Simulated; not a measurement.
# Ca2B4, r2SCAN: a self-consistent calculation at fixed positions

Program: an electronic-structure code (development build), plane waves with its own PAW datasets. The cell is a known structure type with other elements put in, at an estimated volume. It was generated, and needn't be a real material.

## Input

Lengths are in Å, energies in eV and positions fractional. Keys for the starting density, mixing and convergence are left out.

```yaml
crystal:
  lattice:
    - [0.0, 3.542706, 3.542706]
    - [3.542706, 0.0, 3.542706]
    - [3.542706, 3.542706, 0.0]
  atoms:
    - { symbol: Ca, position: [0.125, 0.125, 0.125] }
    - { symbol: Ca, position: [0.875, 0.875, 0.875] }
    - { symbol: B, position: [0.5, 0.5, 0.5] }
    - { symbol: B, position: [0.0, 0.5, 0.5] }
    - { symbol: B, position: [0.5, 0.5, 0.0] }
    - { symbol: B, position: [0.5, 0.0, 0.5] }
kpoints:
  mp_grid: { grid: [5, 5, 5], shift: [0.0, 0.0, 0.0] }
magnetization:
  spin_polarized: false
scf:
  occupations: { method: fermi_dirac }
  lower_state_search: "off"
hamiltonian:
  pseudopotentials: { kind: paw }
  xc: r2scan
basis:
  ecutwfc: 500
```

## Result

- Free energy: -4263.5284 eV per cell, -710.5881 eV per atom (its zero depends on the PAW datasets)
- Energy extrapolated to zero smearing: -4263.4909 eV per cell
- Valence electrons: 32
- k-points at the start of the run: 10
- Spin: not polarised

Electrons near each atom are the smooth valence density's integral over a sphere (radii in Å: Ca 1.40, B 1.15). The spheres may overlap, only waves up to 11 Å⁻¹ are summed, and the values aren't ionic charges.

| Atom | Electrons |
|---|---|
| Ca 1 | 8.57 |
| Ca 2 | 8.57 |
| B 3 | 2.23 |
| B 4 | 2.23 |
| B 5 | 2.23 |
| B 6 | 2.23 |

Long-wave Fourier components of the smooth valence density, as its integral over the cell times exp(-iG·r), in electrons:

| h k l | d, Å | Re | Im |
|---|---|---|---|
| 0 0 1 | 4.091 | 6.02 | 0.00 |
| 0 1 0 | 4.091 | 6.02 | 0.00 |
| 1 0 0 | 4.091 | 6.02 | 0.00 |
| 1 1 1 | 4.091 | -6.02 | 0.00 |
| 0 1 -1 | 2.505 | 9.32 | 0.00 |
| 1 0 -1 | 2.505 | 9.32 | 0.00 |
| 1 1 2 | 2.505 | -9.32 | 0.00 |
| 1 2 1 | 2.505 | -9.32 | 0.00 |
| 1 -1 0 | 2.505 | 9.32 | 0.00 |
| 2 1 1 | 2.505 | -9.32 | 0.00 |
| 0 1 2 | 2.136 | -6.64 | 0.00 |
| 0 2 1 | 2.136 | -6.64 | 0.00 |
| 1 0 2 | 2.136 | -6.64 | 0.00 |
| 1 1 -1 | 2.136 | 6.64 | 0.00 |

This state isn't known to be the ground state.
